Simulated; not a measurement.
# Pt4Ca2, r2SCAN: a self-consistent calculation at fixed positions

Program: an electronic-structure code (development build), plane waves with its own PAW datasets. The cell is a known structure type with other elements put in, at an estimated volume. It was generated, and needn't be a real material.

## Input

Lengths are in Å, energies in eV and positions fractional. Keys for the starting density, mixing and convergence are left out.

```yaml
crystal:
  lattice:
    - [0.0, 3.907097, 3.907097]
    - [3.907097, 0.0, 3.907097]
    - [3.907097, 3.907097, 0.0]
  atoms:
    - { symbol: Pt, position: [0.5, 0.5, 0.5] }
    - { symbol: Pt, position: [0.0, 0.5, 0.5] }
    - { symbol: Pt, position: [0.5, 0.5, 0.0] }
    - { symbol: Pt, position: [0.5, 0.0, 0.5] }
    - { symbol: Ca, position: [0.125, 0.125, 0.125] }
    - { symbol: Ca, position: [0.875, 0.875, 0.875] }
kpoints:
  mp_grid: { grid: [4, 4, 4], shift: [0.0, 0.0, 0.0] }
magnetization:
  spin_polarized: false
scf:
  occupations: { method: fermi_dirac, width: 0.0133 }
  lower_state_search: "off"
hamiltonian:
  pseudopotentials: { kind: paw }
  xc: r2scan
basis:
  ecutwfc: 500
```

## Result

- Free energy: -53796.6189 eV per cell, -8966.1032 eV per atom (its zero depends on the PAW datasets)
- Energy extrapolated to zero smearing: -53796.6167 eV per cell
- Valence electrons: 92
- k-points at the start of the run: 8
- Spin: not polarised

Electrons near each atom are the smooth valence density's integral over a sphere (radii in Å: Pt 1.40, Ca 1.40). The spheres may overlap, only waves up to 11 Å⁻¹ are summed, and the values aren't ionic charges.

| Atom | Electrons |
|---|---|
| Pt 1 | 17.01 |
| Pt 2 | 17.01 |
| Pt 3 | 17.01 |
| Pt 4 | 17.01 |
| Ca 5 | 8.42 |
| Ca 6 | 8.42 |

Long-wave Fourier components of the smooth valence density, as its integral over the cell times exp(-iG·r), in electrons:

| h k l | d, Å | Re | Im |
|---|---|---|---|
| 0 0 1 | 4.511 | -18.2 | 0.00 |
| 0 1 0 | 4.511 | -18.2 | 0.00 |
| 1 0 0 | 4.511 | -18.2 | 0.00 |
| 1 1 1 | 4.511 | 18.2 | 0.00 |
| 0 1 -1 | 2.763 | 10.2 | 0.00 |
| 1 0 -1 | 2.763 | 10.2 | 0.00 |
| 1 1 2 | 2.763 | -10.2 | 0.00 |
| 1 2 1 | 2.763 | -10.2 | 0.00 |
| 1 -1 0 | 2.763 | 10.2 | 0.00 |
| 2 1 1 | 2.763 | -10.2 | 0.00 |
| 0 1 2 | 2.356 | -22.8 | 0.00 |
| 0 2 1 | 2.356 | -22.8 | 0.00 |
| 1 0 2 | 2.356 | -22.8 | 0.00 |
| 1 1 -1 | 2.356 | 22.8 | 0.00 |

This state isn't known to be the ground state.
